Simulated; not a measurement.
# NH3, a composed functional: a self-consistent calculation at fixed positions

Program: an electronic-structure code (development build), plane waves with its own PAW datasets. The system is an isolated atom, molecule or cluster in a periodic box.

## Input

Lengths are in Å, energies in eV and positions fractional. Keys for the starting density, mixing and convergence are left out.

```yaml
crystal:
  lattice:
    - [10.203586, 0.0, 0.0]
    - [0.0, 9.789995, 0.0]
    - [0.0, 0.0, 10.0741]
  atoms:
    - { symbol: "N", position: [0.501563826, 0.522027641, 0.522221823] }
    - { symbol: H, position: [0.428768593, 0.475083633, 0.565720278] }
    - { symbol: H, position: [0.571231407, 0.446882461, 0.491970404] }
    - { symbol: H, position: [0.472124829, 0.553117539, 0.434279722] }
kpoints:
  mp_grid: { grid: [1, 1, 1], shift: [0.0, 0.0, 0.0] }
magnetization:
  spin_polarized: false
scf:
  occupations: { method: gaussian, width: 0.1748 }
  lower_state_search: "off"
hamiltonian:
  pseudopotentials: { kind: paw }
  xc: { exchange: { rpw86: 0.44, slater: 0.56 }, correlation: pbesol }
basis:
  ecutwfc: 420
```

## Result

- Free energy: -425.1761 eV per cell, -106.2940 eV per atom (its zero depends on the PAW datasets)
- Energy extrapolated to zero smearing: -425.1761 eV per cell
- Valence electrons: 8
- k-points at the start of the run: 1
- Spin: not polarised

Electrons near each atom are the smooth valence density's integral over a sphere (radii in Å: N 1.02, H 0.66). The spheres may overlap, only waves up to 11 Å⁻¹ are summed, and the values aren't ionic charges.

| Atom | Electrons |
|---|---|
| N 1 | 5.45 |
| H 2 | 1.03 |
| H 3 | 0.87 |
| H 4 | 1.02 |

Long-wave Fourier components of the smooth valence density, as its integral over the cell times exp(-iG·r), in electrons:

| h k l | d, Å | Re | Im |
|---|---|---|---|
| 1 0 0 | 10.204 | -7.53 | -0.05 |
| 0 0 1 | 10.074 | -7.49 | 0.73 |
| 0 1 0 | 9.790 | -7.49 | 0.65 |
| 1 0 1 | 7.169 | 7.11 | -0.66 |
| 1 0 -1 | 7.169 | 7.01 | 0.71 |
| 1 1 0 | 7.064 | 7.11 | -0.58 |
| 1 -1 0 | 7.064 | 7.00 | 0.71 |
| 0 1 1 | 7.021 | 7.00 | -1.30 |
| 0 1 -1 | 7.021 | 7.04 | 0.10 |
| 1 1 1 | 5.784 | -6.71 | 1.17 |
| 1 1 -1 | 5.784 | -6.65 | -0.05 |
| 1 -1 1 | 5.784 | -6.64 | 0.06 |
| 1 -1 -1 | 5.784 | -6.50 | -1.32 |
| 2 0 0 | 5.102 | 6.30 | 0.11 |

This state isn't known to be the ground state.
